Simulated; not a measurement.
# HgSrSnScPd2, r2SCAN: a self-consistent calculation at fixed positions

Program: an electronic-structure code (development build), plane waves with its own PAW datasets. The cell is a stack of two films. It was generated, and needn't be a real material.

## Input

Lengths are in Å, energies in eV and positions fractional. Keys for the starting density, mixing and convergence are left out.

```yaml
crystal:
  lattice:
    - [4.59998, -0.007727, 0.021227]
    - [-0.007727, 4.533904, -0.031896]
    - [0.035197, -0.052887, 7.534561]
  atoms:
    - { symbol: Hg, position: [0.609264, 0.474405, 0.159114] }
    - { symbol: Sr, position: [0.120454, 0.924554, 0.213787] }
    - { symbol: Sn, position: [0.666631, 0.780007, 0.561609] }
    - { symbol: Sc, position: [0.113233, 0.265876, 0.60225] }
    - { symbol: Pd, position: [0.64125, 0.233591, 0.787688] }
    - { symbol: Pd, position: [0.10513, 0.771722, 0.804249] }
kpoints:
  mp_grid: { grid: [4, 4, 3], shift: [0.5, 0.0, 0.5] }
magnetization:
  spin_polarized: false
scf:
  occupations: { method: fermi_dirac }
  lower_state_search: "off"
hamiltonian:
  pseudopotentials: { kind: paw }
  xc: r2scan
basis:
  ecutwfc: 500
```

## Result

- Free energy: -39535.4462 eV per cell, -6589.2410 eV per atom (its zero depends on the PAW datasets)
- Energy extrapolated to zero smearing: -39535.3838 eV per cell
- Valence electrons: 91
- k-points at the start of the run: 24
- Spin: not polarised

Electrons near each atom are the smooth valence density's integral over a sphere (radii in Å: Hg 1.40, Sr 1.40, Sn 1.40, Sc 1.40, Pd 1.40). The spheres may overlap, only waves up to 11 Å⁻¹ are summed, and the values aren't ionic charges.

| Atom | Electrons |
|---|---|
| Hg 1 | 18.60 |
| Sr 2 | 8.04 |
| Sn 3 | 12.29 |
| Sc 4 | 9.51 |
| Pd 5 | 17.25 |
| Pd 6 | 17.21 |

Long-wave Fourier components of the smooth valence density, as its integral over the cell times exp(-iG·r), in electrons:

| h k l | d, Å | Re | Im |
|---|---|---|---|
| 0 0 1 | 7.534 | 1.83 | 19.0 |
| 1 0 0 | 4.600 | -4.38 | 12.0 |
| 0 1 0 | 4.534 | -5.23 | 2.85 |
| 1 0 1 | 3.942 | -2.35 | 8.81 |
| 1 0 -1 | 3.910 | -4.96 | -9.13 |
| 0 1 -1 | 3.909 | -8.97 | -13.1 |
| 0 1 1 | 3.861 | -5.00 | 8.37 |
| 0 0 2 | 3.767 | -24.9 | -15.0 |
| 1 -1 0 | 3.234 | 4.28 | -21.0 |
| 1 1 0 | 3.224 | 20.9 | 1.94 |
| 1 -1 1 | 2.990 | -9.30 | -38.7 |
| 1 1 -1 | 2.967 | 40.4 | 9.83 |
| 1 1 1 | 2.960 | 3.46 | 3.68 |
| 1 -1 -1 | 2.954 | -6.41 | -0.80 |

This state isn't known to be the ground state.
